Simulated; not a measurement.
# B2P2, PBE: a self-consistent calculation at fixed positions

Program: an electronic-structure code (development build), plane waves with its own PAW datasets. The cell is strained, with displaced atoms. It was generated, and needn't be a real material.

## Input

Lengths are in Å, energies in eV and positions fractional. Keys for the starting density, mixing and convergence are left out.

```yaml
crystal:
  lattice:
    - [-2.242309, 4.491633, 2.245256]
    - [2.247575, 0.002449, 2.245624]
    - [2.247188, 2.246838, 0.002836]
  atoms:
    - { symbol: B, position: [0.987293, 0.985418, 0.977113] }
    - { symbol: B, position: [0.498528, 0.471909, 0.955489] }
    - { symbol: P, position: [0.107074, 0.35574, 0.232965] }
    - { symbol: P, position: [0.627496, 0.832534, 0.283513] }
kpoints:
  mp_grid: { grid: [4, 7, 7], shift: [0.5, 0.0, 0.0] }
magnetization:
  spin_polarized: false
scf:
  occupations: { method: fermi_dirac, width: 0.0476 }
  lower_state_search: "off"
hamiltonian:
  pseudopotentials: { kind: paw }
  xc: pbe
basis:
  ecutwfc: 420
```

## Result

- Free energy: -1824.1506 eV per cell, -456.0377 eV per atom (its zero depends on the PAW datasets)
- Energy extrapolated to zero smearing: -1824.1496 eV per cell
- Valence electrons: 16
- k-points at the start of the run: 98
- Spin: not polarised

Electrons near each atom are the smooth valence density's integral over a sphere (radii in Å: B 1.15, P 1.39). The spheres may overlap, only waves up to 11 Å⁻¹ are summed, and the values aren't ionic charges.

| Atom | Electrons |
|---|---|
| B 1 | 3.48 |
| B 2 | 3.34 |
| P 3 | 5.23 |
| P 4 | 5.40 |

Long-wave Fourier components of the smooth valence density, as its integral over the cell times exp(-iG·r), in electrons:

| h k l | d, Å | Re | Im |
|---|---|---|---|
| 1 0 0 | 5.183 | 0.28 | 0.50 |
| 0 1 1 | 2.711 | -0.02 | -0.45 |
| 1 0 1 | 2.708 | 0.48 | -0.51 |
| 0 1 0 | 2.707 | -0.12 | 0.03 |
| 1 1 1 | 2.596 | 1.69 | 3.29 |
| 1 -1 0 | 2.592 | 2.69 | 2.22 |
| 2 0 0 | 2.592 | 2.57 | -2.24 |
| 0 0 1 | 2.591 | 2.19 | -1.97 |
| 1 -1 -1 | 2.246 | 0.05 | -0.34 |
| 2 0 1 | 2.246 | 0.12 | 0.42 |
| 1 1 0 | 2.244 | 0.16 | -0.08 |
| 2 1 1 | 2.062 | -0.14 | 0.07 |
| 2 -1 0 | 2.060 | -0.10 | 0.31 |
| 1 0 -1 | 2.059 | 0.14 | 0.12 |

This state isn't known to be the ground state.
